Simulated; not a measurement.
# F2S2Dy2, PBE +U: a self-consistent calculation at fixed positions

Program: an electronic-structure code (development build), plane waves with its own PAW datasets. The cell is a known structure type with other elements put in, at an estimated volume. It was generated, and needn't be a real material.

## Input

Lengths are in Å, energies in eV and positions fractional. Keys for the starting density, mixing and convergence are left out.

```yaml
crystal:
  lattice:
    - [3.891614, 0.0, 0.0]
    - [0.0, 3.891614, 0.0]
    - [0.0, 0.0, 6.773106]
  atoms:
    - { symbol: F, position: [0.75, 0.25, 0.0], spin: 0.0 }
    - { symbol: F, position: [0.25, 0.75, 0.0], spin: 0.0 }
    - { symbol: S, position: [0.25, 0.25, 0.648], spin: 0.0 }
    - { symbol: S, position: [0.75, 0.75, 0.352], spin: 0.0 }
    - { symbol: Dy, position: [0.25, 0.25, 0.2316], spin: 5.0 }
    - { symbol: Dy, position: [0.75, 0.75, 0.7684], spin: -5.0 }
kpoints:
  mp_grid: { grid: [5, 5, 3], shift: [0.5, 0.5, 0.5] }
magnetization:
  spin_polarized: true
scf:
  occupations: { method: fermi_dirac, width: 0.1201 }
hamiltonian:
  pseudopotentials: { kind: paw }
  xc: pbe
  hubbard:
    projectors: atomic
    sites: [{ species: Dy, l: f, u_eff: 4.22 }]
    double_counting: amf
basis:
  ecutwfc: 420
```

## Result

- Free energy: -24649.9002 eV per cell, -4108.3167 eV per atom (its zero depends on the PAW datasets)
- Energy extrapolated to zero smearing: -24649.8859 eV per cell
- Valence electrons: 66
- k-points at the start of the run: 38 (the crystal's symmetry wasn't imposed)
- Spin: collinear
- Total spin moment of the cell: about 0.0 μB

Electrons near each atom are the smooth valence density's integral over a sphere (radii in Å: F 0.96, S 1.32, Dy 1.40). The spheres may overlap, only waves up to 11 Å⁻¹ are summed, and the values aren't ionic charges. The spin moments are the program's own, from other spheres that don't overlap.

| Atom | Electrons | Spin moment, μB |
|---|---|---|
| F 1 | 6.71 | 0.00 |
| F 2 | 6.71 | 0.00 |
| S 3 | 5.41 | 0.00 |
| S 4 | 5.41 | 0.00 |
| Dy 5 | 17.59 | 0.99 |
| Dy 6 | 17.59 | -0.99 |

Long-wave Fourier components of the smooth valence density, as its integral over the cell times exp(-iG·r), in electrons:

| h k l | d, Å | Re | Im |
|---|---|---|---|
| 0 0 1 | 6.773 | 11.2 | 0.00 |
| 0 0 2 | 3.387 | -16.6 | 0.00 |
| 0 1 1 | 3.374 | -21.6 | 0.00 |
| 0 1 -1 | 3.374 | 21.6 | 0.00 |
| 1 0 1 | 3.374 | -21.6 | 0.00 |
| 1 0 -1 | 3.374 | 21.5 | 0.00 |
| 1 1 0 | 2.752 | -17.5 | 0.00 |
| 1 -1 0 | 2.752 | 17.5 | 0.00 |
| 0 1 2 | 2.555 | -8.68 | 0.01 |
| 0 1 -2 | 2.555 | 8.68 | -0.01 |
| 1 0 2 | 2.555 | -8.68 | 0.00 |
| 1 0 -2 | 2.555 | 8.68 | 0.00 |
| 1 1 1 | 2.549 | 9.70 | 0.01 |
| 1 1 -1 | 2.549 | 9.70 | 0.00 |

This state isn't known to be the ground state. An open f shell has many self-consistent states, and a run often ends in a higher one.
